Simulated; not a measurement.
# K2OsO2Cl4, PBE: a self-consistent calculation at fixed positions

Program: an electronic-structure code (development build), plane waves with its own PAW datasets. The cell matches entry 2310430 of the Crystallography Open Database, at 0.987 times its volume per atom.

## Input

Lengths are in Å, energies in eV and positions fractional. Keys for the starting density, mixing and convergence are left out.

```yaml
crystal:
  lattice:
    - [-3.479693, 3.479693, 4.356212]
    - [3.479693, -3.479693, 4.356212]
    - [3.479693, 3.479693, -4.356212]
  atoms:
    - { symbol: K, position: [0.75, 0.25, 0.5] }
    - { symbol: K, position: [0.25, 0.75, 0.5] }
    - { symbol: Os, position: [0.0, 0.0, 0.0] }
    - { symbol: O, position: [0.1999, 0.1999, 0.0] }
    - { symbol: O, position: [0.8001, 0.8001, 0.0] }
    - { symbol: Cl, position: [0.2406, 0.2406, 0.4812] }
    - { symbol: Cl, position: [0.2406, 0.7594, 0.0] }
    - { symbol: Cl, position: [0.7594, 0.7594, 0.5188] }
    - { symbol: Cl, position: [0.7594, 0.2406, 0.0] }
kpoints:
  mp_grid: { grid: [4, 4, 4], shift: [0.5, 0.5, 0.5] }
magnetization:
  spin_polarized: false
scf:
  occupations: { method: fermi_dirac }
  lower_state_search: "off"
hamiltonian:
  pseudopotentials: { kind: paw }
  xc: pbe
basis:
  ecutwfc: 420
```

## Result

- Free energy: -19919.6789 eV per cell, -2213.2977 eV per atom (its zero depends on the PAW datasets)
- Energy extrapolated to zero smearing: -19919.6786 eV per cell
- Valence electrons: 74
- k-points at the start of the run: 11
- Spin: not polarised

Electrons near each atom are the smooth valence density's integral over a sphere (radii in Å: K 1.40, Os 1.40, O 0.95, Cl 1.28). The spheres may overlap, only waves up to 11 Å⁻¹ are summed, and the values aren't ionic charges.

| Atom | Electrons |
|---|---|
| K 1 | 7.81 |
| K 2 | 7.81 |
| Os 3 | 15.91 |
| O 4 | 5.67 |
| O 5 | 5.67 |
| Cl 6 | 6.27 |
| Cl 7 | 6.27 |
| Cl 8 | 6.27 |
| Cl 9 | 6.27 |

Long-wave Fourier components of the smooth valence density, as its integral over the cell times exp(-iG·r), in electrons:

| h k l | d, Å | Re | Im |
|---|---|---|---|
| 0 1 0 | 5.438 | 17.7 | 0.00 |
| 0 1 -1 | 5.438 | 17.7 | 0.00 |
| 1 0 0 | 5.438 | 17.7 | 0.00 |
| 1 0 -1 | 5.438 | 17.7 | 0.00 |
| 0 0 1 | 4.921 | 9.51 | 0.00 |
| 1 -1 0 | 4.921 | 9.51 | 0.00 |
| 1 1 -1 | 4.356 | 10.6 | 0.00 |
| 1 -1 1 | 3.480 | 14.3 | 0.00 |
| 1 -1 -1 | 3.480 | 14.3 | 0.00 |
| 0 2 -1 | 3.262 | 12.9 | 0.00 |
| 1 1 0 | 3.262 | 12.9 | 0.00 |
| 1 1 -2 | 3.262 | 12.9 | 0.00 |
| 2 0 -1 | 3.262 | 12.9 | 0.00 |
| 0 1 1 | 2.931 | 10.5 | 0.00 |

This state isn't known to be the ground state.
